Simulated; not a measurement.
# Er4As4Te4, a composed functional: a self-consistent calculation at fixed positions

Program: an electronic-structure code (development build), plane waves with its own PAW datasets. The cell matches entry 4321154 of the Crystallography Open Database, at 1.048 times its volume per atom.

## Input

Lengths are in Å, energies in eV and positions fractional. Keys for the starting density, mixing and convergence are left out.

```yaml
crystal:
  lattice:
    - [7.56640086, 0.0, 0.0]
    - [0.0, 4.07162134, 0.0]
    - [0.0, 0.0, 9.91054455]
  atoms:
    - { symbol: Er, position: [0.23099, 0.25, 0.34094] }
    - { symbol: Er, position: [0.26901, 0.75, 0.84094] }
    - { symbol: Er, position: [0.73099, 0.25, 0.15906] }
    - { symbol: Er, position: [0.76901, 0.75, 0.65906] }
    - { symbol: As, position: [0.09734, 0.25, 0.03964] }
    - { symbol: As, position: [0.40266, 0.75, 0.53964] }
    - { symbol: As, position: [0.59734, 0.25, 0.46036] }
    - { symbol: As, position: [0.90266, 0.75, 0.96036] }
    - { symbol: Te, position: [0.08404, 0.25, 0.64834] }
    - { symbol: Te, position: [0.41596, 0.75, 0.14834] }
    - { symbol: Te, position: [0.58404, 0.25, 0.85166] }
    - { symbol: Te, position: [0.91596, 0.75, 0.35166] }
kpoints:
  mp_grid: { grid: [3, 5, 2], shift: [0.5, 0.0, 0.0] }
magnetization:
  spin_polarized: false
scf:
  occupations: { method: fermi_dirac }
  lower_state_search: "off"
hamiltonian:
  pseudopotentials: { kind: paw }
  xc: { exchange: b88, correlation: pbe }
basis:
  ecutwfc: 420
```

## Result

- Free energy: -95958.4627 eV per cell, -7996.5386 eV per atom (its zero depends on the PAW datasets)
- Energy extrapolated to zero smearing: -95957.3430 eV per cell
- Valence electrons: 212
- k-points at the start of the run: 12
- Spin: not polarised

Electrons near each atom are the smooth valence density's integral over a sphere (radii in Å: Er 1.40, As 1.40, Te 1.40). The spheres may overlap, only waves up to 11 Å⁻¹ are summed, and the values aren't ionic charges.

| Atom | Electrons |
|---|---|
| Er 1 | 19.98 |
| Er 2 | 19.98 |
| Er 3 | 19.98 |
| Er 4 | 19.98 |
| As 5 | 13.97 |
| As 6 | 13.97 |
| As 7 | 13.97 |
| As 8 | 13.97 |
| Te 9 | 14.18 |
| Te 10 | 14.18 |
| Te 11 | 14.18 |
| Te 12 | 14.18 |

Long-wave Fourier components of the smooth valence density, as its integral over the cell times exp(-iG·r), in electrons:

| h k l | d, Å | Re | Im |
|---|---|---|---|
| 1 0 1 | 6.014 | 9.06 | 0.00 |
| 1 0 -1 | 6.014 | 9.06 | 0.00 |
| 0 0 2 | 4.955 | -0.81 | 0.00 |
| 1 0 2 | 4.145 | 26.3 | 0.00 |
| 1 0 -2 | 4.145 | -26.3 | 0.00 |
| 2 0 0 | 3.783 | -26.4 | 0.00 |
| 0 1 1 | 3.766 | -30.8 | 0.00 |
| 0 1 -1 | 3.766 | 30.8 | 0.00 |
| 2 0 1 | 3.534 | 7.10 | 0.00 |
| 2 0 -1 | 3.534 | -7.10 | 0.00 |
| 1 1 1 | 3.372 | 21.8 | 0.00 |
| 1 1 -1 | 3.372 | 21.8 | 0.00 |
| 1 -1 1 | 3.372 | -21.8 | 0.00 |
| 1 -1 -1 | 3.372 | -21.8 | 0.00 |

This state isn't known to be the ground state.
